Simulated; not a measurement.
# PCd, a composed functional: a self-consistent calculation at fixed positions

Program: an electronic-structure code (development build), plane waves with its own PAW datasets. The system is an isolated atom, molecule or cluster in a periodic box.

## Input

Lengths are in Å, energies in eV and positions fractional. Keys for the starting density, mixing and convergence are left out.

```yaml
crystal:
  lattice:
    - [10.928706, 0.0, 0.0]
    - [0.0, 11.444862, 0.0]
    - [0.0, 0.0, 12.322563]
  atoms:
    - { symbol: P, position: [0.22271, 0.152266, 0.244207] }
    - { symbol: Cd, position: [0.094221, 0.003716, 0.349982] }
kpoints:
  mp_grid: { grid: [1, 1, 1], shift: [0.0, 0.0, 0.0] }
magnetization:
  spin_polarized: false
scf:
  occupations: { method: fermi_dirac }
  lower_state_search: "off"
hamiltonian:
  pseudopotentials: { kind: paw }
  xc: { exchange: slater, correlation: pbe }
basis:
  ecutwfc: 420
```

## Result

- Free energy: -8766.9231 eV per cell, -4383.4615 eV per atom (its zero depends on the PAW datasets)
- Energy extrapolated to zero smearing: -8766.7677 eV per cell
- Valence electrons: 25
- k-points at the start of the run: 1
- Spin: not polarised

Electrons near each atom are the smooth valence density's integral over a sphere (radii in Å: P 1.39, Cd 1.40). The spheres may overlap, only waves up to 11 Å⁻¹ are summed, and the values aren't ionic charges.

| Atom | Electrons |
|---|---|
| P 1 | 3.88 |
| Cd 2 | 18.59 |

Long-wave Fourier components of the smooth valence density, as its integral over the cell times exp(-iG·r), in electrons:

| h k l | d, Å | Re | Im |
|---|---|---|---|
| 0 0 1 | 12.323 | -11.1 | -20.5 |
| 0 1 0 | 11.445 | 21.9 | -4.45 |
| 1 0 0 | 10.929 | 16.6 | -15.4 |
| 0 1 1 | 8.386 | -14.9 | -17.5 |
| 0 1 -1 | 8.386 | -6.75 | 17.9 |
| 1 0 1 | 8.176 | -21.8 | -7.30 |
| 1 0 -1 | 8.176 | 3.86 | 19.2 |
| 1 1 0 | 7.904 | 11.9 | -14.0 |
| 1 -1 0 | 7.904 | 19.6 | -11.8 |
| 1 1 1 | 6.653 | -20.1 | -2.98 |
| 1 1 -1 | 6.653 | 2.85 | 15.0 |
| 1 -1 1 | 6.653 | -18.4 | -10.4 |
| 1 -1 -1 | 6.653 | 0.82 | 21.6 |
| 0 0 2 | 6.161 | -9.51 | 16.7 |

This state isn't known to be the ground state.
